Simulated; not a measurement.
# Sm3NIn, a composed functional: a self-consistent calculation at fixed positions

Program: an electronic-structure code (development build), plane waves with its own PAW datasets. The cell matches entry 1533892 of the Crystallography Open Database, at 0.986 times its volume per atom.

## Input

Lengths are in Å, energies in eV and positions fractional. Keys for the starting density, mixing and convergence are left out.

```yaml
crystal:
  lattice:
    - [4.883789, 0.0, 0.0]
    - [0.0, 4.883789, 0.0]
    - [0.0, 0.0, 4.883789]
  atoms:
    - { symbol: Sm, position: [0.5, 0.5, 0.0] }
    - { symbol: Sm, position: [0.0, 0.5, 0.5] }
    - { symbol: Sm, position: [0.5, 0.0, 0.5] }
    - { symbol: "N", position: [0.5, 0.5, 0.5] }
    - { symbol: In, position: [0.0, 0.0, 0.0] }
kpoints:
  mp_grid: { grid: [2, 2, 2], shift: [0, 0, 0] }
magnetization:
  spin_polarized: false
scf:
  occupations: { method: fermi_dirac }
hamiltonian:
  pseudopotentials: { kind: paw }
  xc: { preset: r2scan0, exx: 0.144 }
basis:
  ecutwfc: 500
```

## Result

The hybrid ran on the mesh above. Its free energy and density were then corrected to a 4×4×4 mesh, by adding the change that an r2SCAN run showed between the two meshes.

- Free energy: -30754.1298 eV per cell, -6150.8260 eV per atom (its zero depends on the PAW datasets)
- Valence electrons: 66
- Spin: not polarised

Electrons near each atom are the smooth valence density's integral over a sphere (radii in Å: Sm 1.40, N 1.02, In 1.40). The spheres may overlap, only waves up to 11 Å⁻¹ are summed, and the values aren't ionic charges.

| Atom | Electrons |
|---|---|
| Sm 1 | 13.80 |
| Sm 2 | 13.80 |
| Sm 3 | 13.80 |
| N 4 | 4.94 |
| In 5 | 11.59 |

Long-wave Fourier components of the smooth valence density, as its integral over the cell times exp(-iG·r), in electrons:

| h k l | d, Å | Re | Im |
|---|---|---|---|
| 0 0 1 | 4.884 | -6.21 | 0.00 |
| 0 1 0 | 4.884 | -6.21 | 0.00 |
| 1 0 0 | 4.884 | -6.21 | 0.00 |
| 0 1 1 | 3.453 | 2.65 | 0.00 |
| 0 1 -1 | 3.453 | 2.59 | 0.00 |
| 1 0 1 | 3.453 | 2.65 | 0.00 |
| 1 0 -1 | 3.453 | 2.59 | 0.00 |
| 1 1 0 | 3.453 | 2.65 | 0.00 |
| 1 -1 0 | 3.453 | 2.59 | 0.00 |
| 1 1 1 | 2.820 | 28.2 | 0.00 |
| 1 1 -1 | 2.820 | 28.2 | 0.00 |
| 1 -1 1 | 2.820 | 28.2 | 0.00 |
| 1 -1 -1 | 2.820 | 28.2 | 0.00 |
| 0 0 2 | 2.442 | 29.9 | 0.00 |

This state isn't known to be the ground state.
